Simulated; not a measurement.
# H2Mg2B3, PBE: a self-consistent calculation at fixed positions

Program: an electronic-structure code (development build), plane waves with its own PAW datasets. The cell is a known structure type with other elements put in, at an estimated volume. It was generated, and needn't be a real material.

## Input

Lengths are in Å, energies in eV and positions fractional. Keys for the starting density, mixing and convergence are left out.

```yaml
crystal:
  lattice:
    - [3.069161, 0.0, 0.0]
    - [-1.534581, 2.657973, 0.0]
    - [0.0, 0.0, 7.670416]
  atoms:
    - { symbol: H, position: [0.3333, 0.6667, 0.5666] }
    - { symbol: H, position: [0.6667, 0.3333, 0.4334] }
    - { symbol: Mg, position: [0.6667, 0.3333, 0.8399] }
    - { symbol: Mg, position: [0.3333, 0.6667, 0.1601] }
    - { symbol: B, position: [0.3333, 0.6667, 0.6949] }
    - { symbol: B, position: [0.6667, 0.3333, 0.3051] }
    - { symbol: B, position: [0.0, 0.0, 0.0] }
kpoints:
  mp_grid: { grid: [7, 7, 3], shift: [0.0, 0.0, 0.5] }
magnetization:
  spin_polarized: false
scf:
  occupations: { method: fermi_dirac }
  lower_state_search: "off"
hamiltonian:
  pseudopotentials: { kind: paw }
  xc: pbe
basis:
  ecutwfc: 420
```

## Result

- Free energy: -4335.1294 eV per cell, -619.3042 eV per atom (its zero depends on the PAW datasets)
- Energy extrapolated to zero smearing: -4335.1006 eV per cell
- Valence electrons: 31
- k-points at the start of the run: 44
- Spin: not polarised

Electrons near each atom are the smooth valence density's integral over a sphere (radii in Å: H 0.66, Mg 1.40, B 1.15). The spheres may overlap, only waves up to 11 Å⁻¹ are summed, and the values aren't ionic charges.

| Atom | Electrons |
|---|---|
| H 1 | 0.98 |
| H 2 | 0.98 |
| Mg 3 | 10.06 |
| Mg 4 | 10.06 |
| B 5 | 3.07 |
| B 6 | 3.07 |
| B 7 | 2.72 |

Long-wave Fourier components of the smooth valence density, as its integral over the cell times exp(-iG·r), in electrons:

| h k l | d, Å | Re | Im |
|---|---|---|---|
| 0 0 1 | 7.670 | 9.13 | 0.00 |
| 0 0 2 | 3.835 | -6.67 | 0.00 |
| 0 1 0 | 2.658 | -7.46 | 0.00 |
| 1 0 0 | 2.658 | -7.46 | 0.00 |
| 1 -1 0 | 2.658 | -7.46 | 0.00 |
| 0 0 3 | 2.557 | -11.0 | 0.00 |
| 0 1 1 | 2.511 | 5.72 | 0.00 |
| 0 1 -1 | 2.511 | -9.09 | 0.00 |
| 1 0 1 | 2.511 | -9.09 | 0.00 |
| 1 0 -1 | 2.511 | 5.72 | 0.00 |
| 1 -1 1 | 2.511 | 5.71 | 0.00 |
| 1 -1 -1 | 2.511 | -9.09 | 0.00 |
| 1 0 2 | 2.185 | -7.57 | 0.00 |
| 1 0 -2 | 2.185 | 14.3 | 0.00 |

This state isn't known to be the ground state.
